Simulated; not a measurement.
# Ba2Ti2O6, r2SCAN: a self-consistent calculation at fixed positions

Program: an electronic-structure code (development build), plane waves with its own PAW datasets. The cell matches entry 2100860 of the Crystallography Open Database, at 0.978 times its volume per atom.

## Input

Lengths are in Å, energies in eV and positions fractional. Keys for the starting density, mixing and convergence are left out.

```yaml
crystal:
  lattice:
    - [3.96952987, 3.96952987, 0.0]
    - [3.96952987, -3.96952987, 0.0]
    - [0.0, 0.0, 3.98759213]
  atoms:
    - { symbol: Ba, position: [0.0, 0.0, 0.0] }
    - { symbol: Ba, position: [0.5, 0.5, 0.0] }
    - { symbol: Ti, position: [0.0, 0.5, 0.5] }
    - { symbol: Ti, position: [0.5, 0.0, 0.5] }
    - { symbol: O, position: [0.0, 0.5, 0.0] }
    - { symbol: O, position: [0.5, 0.0, 0.0] }
    - { symbol: O, position: [0.25, 0.25, 0.5] }
    - { symbol: O, position: [0.75, 0.75, 0.5] }
    - { symbol: O, position: [0.25, 0.75, 0.5] }
    - { symbol: O, position: [0.75, 0.25, 0.5] }
kpoints:
  mp_grid: { grid: [3, 3, 5], shift: [0.5, 0.5, 0.5] }
magnetization:
  spin_polarized: true
scf:
  occupations: { method: fermi_dirac }
hamiltonian:
  pseudopotentials: { kind: paw }
  xc: r2scan
basis:
  ecutwfc: 500
```

## Result

- Free energy: -20367.5798 eV per cell, -2036.7580 eV per atom (its zero depends on the PAW datasets)
- Energy extrapolated to zero smearing: -20367.5798 eV per cell
- Valence electrons: 80
- k-points at the start of the run: 9
- Spin: collinear, with every site's spin moment under 0.01 μB

Electrons near each atom are the smooth valence density's integral over a sphere (radii in Å: Ba 1.40, Ti 1.40, O 0.95). The spheres may overlap, only waves up to 11 Å⁻¹ are summed, and the values aren't ionic charges.

| Atom | Electrons |
|---|---|
| Ba 1 | 7.45 |
| Ba 2 | 7.45 |
| Ti 3 | 11.73 |
| Ti 4 | 11.73 |
| O 5 | 5.75 |
| O 6 | 5.75 |
| O 7 | 5.76 |
| O 8 | 5.76 |
| O 9 | 5.76 |
| O 10 | 5.76 |

Long-wave Fourier components of the smooth valence density, as its integral over the cell times exp(-iG·r), in electrons:

| h k l | d, Å | Re | Im |
|---|---|---|---|
| 0 0 1 | 3.988 | -17.0 | 0.00 |
| 1 1 0 | 3.970 | -17.0 | 0.00 |
| 1 -1 0 | 3.970 | -17.0 | 0.00 |
| 1 1 1 | 2.813 | 10.8 | 0.00 |
| 1 1 -1 | 2.813 | 10.8 | 0.00 |
| 1 -1 1 | 2.813 | 10.8 | 0.00 |
| 1 -1 -1 | 2.813 | 10.8 | 0.00 |
| 0 2 0 | 2.807 | 10.8 | 0.00 |
| 2 0 0 | 2.807 | 10.8 | 0.00 |
| 0 2 1 | 2.295 | 14.1 | 0.00 |
| 0 2 -1 | 2.295 | 14.1 | 0.00 |
| 2 0 1 | 2.295 | 14.1 | 0.00 |
| 2 0 -1 | 2.295 | 14.1 | 0.00 |
| 0 0 2 | 1.994 | 29.6 | 0.00 |

This state isn't known to be the ground state.
